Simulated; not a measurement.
# O5RuTlBa2, r2SCAN: a self-consistent calculation at fixed positions

Program: an electronic-structure code (development build), plane waves with its own PAW datasets. The cell is a known structure type with other elements put in, at an estimated volume. It was generated, and needn't be a real material.

## Input

Lengths are in Å, energies in eV and positions fractional. Keys for the starting density, mixing and convergence are left out.

```yaml
crystal:
  lattice:
    - [3.898873, 0.0, 0.0]
    - [0.0, 3.898873, 0.0]
    - [0.0, 0.0, 9.661103]
  atoms:
    - { symbol: O, position: [0.5, 0.5, 0.0] }
    - { symbol: Ru, position: [0.0, 0.0, 0.5] }
    - { symbol: O, position: [0.5, 0.0, 0.5] }
    - { symbol: O, position: [0.0, 0.5, 0.5] }
    - { symbol: Tl, position: [0.0, 0.0, 0.0] }
    - { symbol: O, position: [0.0, 0.0, 0.3] }
    - { symbol: O, position: [0.0, 0.0, 0.7] }
    - { symbol: Ba, position: [0.5, 0.5, 0.308] }
    - { symbol: Ba, position: [0.5, 0.5, 0.692] }
kpoints:
  mp_grid: { grid: [5, 5, 2], shift: [0.0, 0.0, 0.0] }
magnetization:
  spin_polarized: false
scf:
  occupations: { method: gaussian, width: 0.1806 }
  lower_state_search: "off"
hamiltonian:
  pseudopotentials: { kind: paw }
  xc: r2scan
basis:
  ecutwfc: 500
```

## Result

- Free energy: -32124.2398 eV per cell, -3569.3600 eV per atom (its zero depends on the PAW datasets)
- Energy extrapolated to zero smearing: -32124.1759 eV per cell
- Valence electrons: 79
- k-points at the start of the run: 12
- Spin: not polarised

Electrons near each atom are the smooth valence density's integral over a sphere (radii in Å: O 0.95, Ru 1.40, Tl 1.40, Ba 1.40). The spheres may overlap, only waves up to 11 Å⁻¹ are summed, and the values aren't ionic charges.

| Atom | Electrons |
|---|---|
| O 1 | 5.43 |
| Ru 2 | 16.12 |
| O 3 | 5.82 |
| O 4 | 5.82 |
| Tl 5 | 11.09 |
| O 6 | 5.70 |
| O 7 | 5.70 |
| Ba 8 | 7.44 |
| Ba 9 | 7.44 |

Long-wave Fourier components of the smooth valence density, as its integral over the cell times exp(-iG·r), in electrons:

| h k l | d, Å | Re | Im |
|---|---|---|---|
| 0 0 1 | 9.661 | -18.7 | 0.00 |
| 0 0 2 | 4.831 | 20.7 | 0.00 |
| 0 1 0 | 3.899 | 15.1 | 0.00 |
| 1 0 0 | 3.899 | 15.1 | 0.00 |
| 0 1 1 | 3.616 | -7.51 | 0.00 |
| 0 1 -1 | 3.616 | -7.51 | 0.00 |
| 1 0 1 | 3.616 | -7.51 | 0.00 |
| 1 0 -1 | 3.616 | -7.51 | 0.00 |
| 0 0 3 | 3.220 | 7.50 | 0.00 |
| 0 1 2 | 3.034 | 9.79 | 0.00 |
| 0 1 -2 | 3.034 | 9.79 | 0.00 |
| 1 0 2 | 3.034 | 9.79 | 0.00 |
| 1 0 -2 | 3.034 | 9.79 | 0.00 |
| 1 1 0 | 2.757 | 25.2 | 0.00 |

This state isn't known to be the ground state.
